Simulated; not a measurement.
# BaO3, r2SCAN: a self-consistent calculation at fixed positions

Program: an electronic-structure code (development build), plane waves with its own PAW datasets. The cell is a crystal's, with a point defect. It was generated, and needn't be a real material.

## Input

Lengths are in Å, energies in eV and positions fractional. Keys for the starting density, mixing and convergence are left out.

```yaml
crystal:
  lattice:
    - [4.324248, 0.029773, 0.016221]
    - [0.029773, 4.317751, -0.02293]
    - [0.016221, -0.02293, 4.322033]
  atoms:
    - { symbol: Ba, position: [0.449155, 0.495424, 0.544147] }
    - { symbol: O, position: [0.562453, 0.00888, 0.917083] }
    - { symbol: O, position: [0.068962, 0.536787, 0.112266] }
    - { symbol: O, position: [0.991679, 0.963555, 0.518097] }
kpoints:
  mp_grid: { grid: [4, 4, 4], shift: [0.0, 0.0, 0.0] }
magnetization:
  spin_polarized: false
scf:
  occupations: { method: tetrahedron }
  lower_state_search: "off"
hamiltonian:
  pseudopotentials: { kind: paw }
  xc: r2scan
basis:
  ecutwfc: 500
```

## Result

- Free energy: -7661.8475 eV per cell, -1915.4619 eV per atom (its zero depends on the PAW datasets)
- Valence electrons: 28
- k-points at the start of the run: 36
- Spin: not polarised

Electrons near each atom are the smooth valence density's integral over a sphere (radii in Å: Ba 1.40, O 0.95). The spheres may overlap, only waves up to 11 Å⁻¹ are summed, and the values aren't ionic charges.

| Atom | Electrons |
|---|---|
| Ba 1 | 7.33 |
| O 2 | 5.24 |
| O 3 | 5.27 |
| O 4 | 5.21 |

Long-wave Fourier components of the smooth valence density, as its integral over the cell times exp(-iG·r), in electrons:

| h k l | d, Å | Re | Im |
|---|---|---|---|
| 1 0 0 | 4.324 | -0.23 | -1.68 |
| 0 0 1 | 4.322 | -2.04 | 1.34 |
| 0 1 0 | 4.317 | -0.45 | 1.94 |
| 1 1 0 | 3.076 | 0.15 | 7.13 |
| 0 1 -1 | 3.071 | -0.91 | -4.84 |
| 1 0 1 | 3.068 | -3.30 | -4.20 |
| 1 0 -1 | 3.045 | 0.09 | 6.01 |
| 0 1 1 | 3.038 | 0.29 | 4.20 |
| 1 -1 0 | 3.034 | -0.82 | 2.58 |
| 1 1 -1 | 2.509 | -11.2 | 0.17 |
| 1 1 1 | 2.504 | -10.4 | 2.63 |
| 1 -1 1 | 2.498 | -11.7 | 3.29 |
| 1 -1 -1 | 2.468 | -11.4 | 0.07 |
| 2 0 0 | 2.162 | 8.60 | -3.56 |

This state isn't known to be the ground state.
